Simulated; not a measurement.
# Si2Ir2Zr2, PBE: a self-consistent calculation at fixed positions

Program: an electronic-structure code (development build), plane waves with its own PAW datasets. The cell is a known structure type with other elements put in, at an estimated volume. It was generated, and needn't be a real material.

## Input

Lengths are in Å, energies in eV and positions fractional. Keys for the starting density, mixing and convergence are left out.

```yaml
crystal:
  lattice:
    - [3.420829, 0.0, 0.0]
    - [0.0, 3.420829, 0.0]
    - [0.0, 0.0, 7.776363]
  atoms:
    - { symbol: Si, position: [0.0, 0.0, 0.0] }
    - { symbol: Si, position: [0.5, 0.5, 0.0] }
    - { symbol: Ir, position: [0.0, 0.5, 0.622] }
    - { symbol: Ir, position: [0.5, 0.0, 0.378] }
    - { symbol: Zr, position: [0.0, 0.5, 0.271] }
    - { symbol: Zr, position: [0.5, 0.0, 0.729] }
kpoints:
  mp_grid: { grid: [5, 5, 3], shift: [0.0, 0.0, 0.0] }
magnetization:
  spin_polarized: false
scf:
  occupations: { method: cold, width: 0.2971 }
  lower_state_search: "off"
hamiltonian:
  pseudopotentials: { kind: paw }
  xc: pbe
basis:
  ecutwfc: 420
```

## Result

- Free energy: -33509.7509 eV per cell, -5584.9585 eV per atom (its zero depends on the PAW datasets)
- Energy extrapolated to zero smearing: -33509.7619 eV per cell
- Valence electrons: 66
- k-points at the start of the run: 12
- Spin: not polarised

Electrons near each atom are the smooth valence density's integral over a sphere (radii in Å: Si 1.40, Ir 1.40, Zr 1.40). The spheres may overlap, only waves up to 11 Å⁻¹ are summed, and the values aren't ionic charges.

| Atom | Electrons |
|---|---|
| Si 1 | 3.86 |
| Si 2 | 3.86 |
| Ir 3 | 16.29 |
| Ir 4 | 16.29 |
| Zr 5 | 10.70 |
| Zr 6 | 10.70 |

Long-wave Fourier components of the smooth valence density, as its integral over the cell times exp(-iG·r), in electrons:

| h k l | d, Å | Re | Im |
|---|---|---|---|
| 0 0 1 | 7.776 | -18.6 | 0.00 |
| 0 0 2 | 3.888 | -10.2 | 0.00 |
| 0 1 1 | 3.131 | 0.00 | -2.01 |
| 0 1 -1 | 3.131 | 0.00 | 2.01 |
| 1 0 1 | 3.131 | 0.00 | 2.01 |
| 1 0 -1 | 3.131 | 0.00 | -2.01 |
| 0 0 3 | 2.592 | 16.5 | 0.00 |
| 0 1 2 | 2.568 | 0.00 | 14.3 |
| 0 1 -2 | 2.568 | 0.00 | -14.3 |
| 1 0 2 | 2.568 | 0.00 | -14.3 |
| 1 0 -2 | 2.568 | 0.00 | 14.3 |
| 1 1 0 | 2.419 | -23.5 | 0.00 |
| 1 -1 0 | 2.419 | -23.5 | 0.00 |
| 1 1 1 | 2.310 | 12.2 | 0.00 |

This state isn't known to be the ground state.
